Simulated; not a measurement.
# K2SnCl5I, PBE: a self-consistent calculation at fixed positions

Program: an electronic-structure code (development build), plane waves with its own PAW datasets. The cell is a crystal's, with a point defect. It was generated, and needn't be a real material.

## Input

Lengths are in Å, energies in eV and positions fractional. Keys for the starting density, mixing and convergence are left out.

```yaml
crystal:
  lattice:
    - [-0.06641, 4.938966, 5.04435]
    - [5.231016, -0.075822, 5.053761]
    - [5.179588, 4.896949, -0.024394]
  atoms:
    - { symbol: K, position: [0.225225, 0.269418, 0.231269] }
    - { symbol: K, position: [0.76343, 0.821514, 0.707141] }
    - { symbol: Sn, position: [0.002771, 0.983867, 0.024857] }
    - { symbol: Cl, position: [0.746045, 0.241615, 0.265017] }
    - { symbol: Cl, position: [0.153348, 0.782625, 0.238038] }
    - { symbol: Cl, position: [0.281358, 0.758906, 0.727736] }
    - { symbol: I, position: [0.750549, 0.234549, 0.740082] }
    - { symbol: Cl, position: [0.225628, 0.224099, 0.788952] }
    - { symbol: Cl, position: [0.749145, 0.790277, 0.221381] }
kpoints:
  mp_grid: { grid: [3, 3, 3], shift: [0.0, 0.5, 0.0] }
magnetization:
  spin_polarized: false
scf:
  occupations: { method: fermi_dirac, width: 0.0169 }
  lower_state_search: "off"
hamiltonian:
  pseudopotentials: { kind: paw }
  xc: pbe
total_charge: -2
basis:
  ecutwfc: 420
```

## Result

- Free energy: -22002.0264 eV per cell, -2444.6696 eV per atom (its zero depends on the PAW datasets)
- Energy extrapolated to zero smearing: -22002.0253 eV per cell
- Valence electrons: 86
- k-points at the start of the run: 14
- Spin: not polarised

Electrons near each atom are the smooth valence density's integral over a sphere (radii in Å: K 1.40, Sn 1.40, Cl 1.28, I 1.40). The spheres may overlap, only waves up to 11 Å⁻¹ are summed, and the values aren't ionic charges.

| Atom | Electrons |
|---|---|
| K 1 | 7.82 |
| K 2 | 7.86 |
| Sn 3 | 13.61 |
| Cl 4 | 6.30 |
| Cl 5 | 7.02 |
| Cl 6 | 6.26 |
| I 7 | 15.34 |
| Cl 8 | 6.37 |
| Cl 9 | 6.42 |

Long-wave Fourier components of the smooth valence density, as its integral over the cell times exp(-iG·r), in electrons:

| h k l | d, Å | Re | Im |
|---|---|---|---|
| 0 1 0 | 5.920 | 19.7 | -8.59 |
| 1 0 0 | 5.904 | 16.4 | 10.0 |
| 0 0 1 | 5.841 | 11.0 | 6.84 |
| 1 1 1 | 5.803 | 10.4 | 8.68 |
| 0 1 1 | 5.237 | 17.0 | 1.08 |
| 1 1 0 | 5.061 | 17.7 | 6.38 |
| 1 0 1 | 4.955 | 1.63 | -9.46 |
| 1 0 -1 | 3.645 | 19.0 | 0.93 |
| 1 -1 0 | 3.642 | 5.54 | 2.45 |
| 1 2 1 | 3.634 | 17.8 | 1.76 |
| 1 1 2 | 3.558 | 5.22 | -5.19 |
| 0 1 -1 | 3.553 | 3.76 | -2.22 |
| 2 1 1 | 3.529 | 6.53 | -8.54 |
| 1 -1 -1 | 3.153 | 14.4 | 7.84 |

This state isn't known to be the ground state.
